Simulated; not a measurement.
# Os2Ir4, revPBE: a self-consistent calculation at fixed positions

Program: an electronic-structure code (development build), plane waves with its own PAW datasets. The cell is a known structure type with other elements put in, at an estimated volume. It was generated, and needn't be a real material.

## Input

Lengths are in Å, energies in eV and positions fractional. Keys for the starting density, mixing and convergence are left out.

```yaml
crystal:
  lattice:
    - [0.0, 3.443644, 3.443644]
    - [3.443644, 0.0, 3.443644]
    - [3.443644, 3.443644, 0.0]
  atoms:
    - { symbol: Os, position: [0.0, 0.0, 0.0] }
    - { symbol: Os, position: [0.25, 0.25, 0.25] }
    - { symbol: Ir, position: [0.625, 0.625, 0.625] }
    - { symbol: Ir, position: [0.125, 0.625, 0.625] }
    - { symbol: Ir, position: [0.625, 0.625, 0.125] }
    - { symbol: Ir, position: [0.625, 0.125, 0.625] }
kpoints:
  mp_grid: { grid: [5, 5, 5], shift: [0.0, 0.0, 0.0] }
magnetization:
  spin_polarized: false
scf:
  occupations: { method: fermi_dirac, width: 0.0485 }
  lower_state_search: "off"
hamiltonian:
  pseudopotentials: { kind: paw }
  xc: revpbe
basis:
  ecutwfc: 420
```

## Result

- Free energy: -70560.7642 eV per cell, -11760.1274 eV per atom (its zero depends on the PAW datasets)
- Energy extrapolated to zero smearing: -70560.7294 eV per cell
- Valence electrons: 100
- k-points at the start of the run: 10
- Spin: not polarised

Electrons near each atom are the smooth valence density's integral over a sphere (radii in Å: Os 1.40, Ir 1.40). The spheres may overlap, only waves up to 11 Å⁻¹ are summed, and the values aren't ionic charges.

| Atom | Electrons |
|---|---|
| Os 1 | 14.77 |
| Os 2 | 14.77 |
| Ir 3 | 16.90 |
| Ir 4 | 16.90 |
| Ir 5 | 16.90 |
| Ir 6 | 16.90 |

Long-wave Fourier components of the smooth valence density, as its integral over the cell times exp(-iG·r), in electrons:

| h k l | d, Å | Re | Im |
|---|---|---|---|
| 0 0 1 | 3.976 | -6.07 | 6.07 |
| 0 1 0 | 3.976 | -6.07 | 6.07 |
| 1 0 0 | 3.976 | -6.07 | 6.07 |
| 1 1 1 | 3.976 | -6.07 | -6.07 |
| 0 1 -1 | 2.435 | 14.0 | 0.00 |
| 1 0 -1 | 2.435 | 14.0 | 0.00 |
| 1 1 2 | 2.435 | 14.0 | 0.00 |
| 1 2 1 | 2.435 | 14.0 | 0.00 |
| 1 -1 0 | 2.435 | 14.0 | 0.00 |
| 2 1 1 | 2.435 | 14.0 | 0.00 |
| 0 1 2 | 2.077 | 14.0 | 14.0 |
| 0 2 1 | 2.077 | 14.0 | 14.0 |
| 1 0 2 | 2.077 | 14.0 | 14.0 |
| 1 1 -1 | 2.077 | 14.0 | -14.0 |

This state isn't known to be the ground state.
